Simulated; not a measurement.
# SbK, PBEsol: a self-consistent calculation at fixed positions

Program: an electronic-structure code (development build), plane waves with its own PAW datasets. The cell is a known structure type with other elements put in, at an estimated volume. It was generated, and needn't be a real material.

## Input

Lengths are in Å, energies in eV and positions fractional. Keys for the starting density, mixing and convergence are left out.

```yaml
crystal:
  lattice:
    - [0.0, 3.335801, 3.335801]
    - [3.335801, 0.0, 3.335801]
    - [3.335801, 3.335801, 0.0]
  atoms:
    - { symbol: Sb, position: [0.0, 0.0, 0.0] }
    - { symbol: K, position: [0.5, 0.5, 0.5] }
kpoints:
  mp_grid: { grid: [5, 5, 5], shift: [0.0, 0.0, 0.0] }
magnetization:
  spin_polarized: false
scf:
  occupations: { method: gaussian, width: 0.2371 }
  lower_state_search: "off"
hamiltonian:
  pseudopotentials: { kind: paw }
  xc: pbesol
basis:
  ecutwfc: 420
```

## Result

- Free energy: -7923.2588 eV per cell, -3961.6294 eV per atom (its zero depends on the PAW datasets)
- Energy extrapolated to zero smearing: -7923.1978 eV per cell
- Valence electrons: 24
- k-points at the start of the run: 10
- Spin: not polarised

Electrons near each atom are the smooth valence density's integral over a sphere (radii in Å: Sb 1.40, K 1.40). The spheres may overlap, only waves up to 11 Å⁻¹ are summed, and the values aren't ionic charges.

| Atom | Electrons |
|---|---|
| Sb 1 | 12.97 |
| K 2 | 7.90 |

Long-wave Fourier components of the smooth valence density, as its integral over the cell times exp(-iG·r), in electrons:

| h k l | d, Å | Re | Im |
|---|---|---|---|
| 0 0 1 | 3.852 | 4.50 | 0.00 |
| 0 1 0 | 3.852 | 4.50 | 0.00 |
| 1 0 0 | 3.852 | 4.50 | 0.00 |
| 1 1 1 | 3.852 | 4.50 | 0.00 |
| 0 1 1 | 3.336 | 15.1 | 0.00 |
| 1 0 1 | 3.336 | 15.1 | 0.00 |
| 1 1 0 | 3.336 | 15.1 | 0.00 |
| 0 1 -1 | 2.359 | 10.9 | 0.00 |
| 1 0 -1 | 2.359 | 10.9 | 0.00 |
| 1 1 2 | 2.359 | 10.9 | 0.00 |
| 1 -1 0 | 2.359 | 10.9 | 0.00 |
| 1 2 1 | 2.359 | 10.9 | 0.00 |
| 2 1 1 | 2.359 | 10.9 | 0.00 |
| 0 1 2 | 2.012 | 2.91 | 0.00 |

This state isn't known to be the ground state.
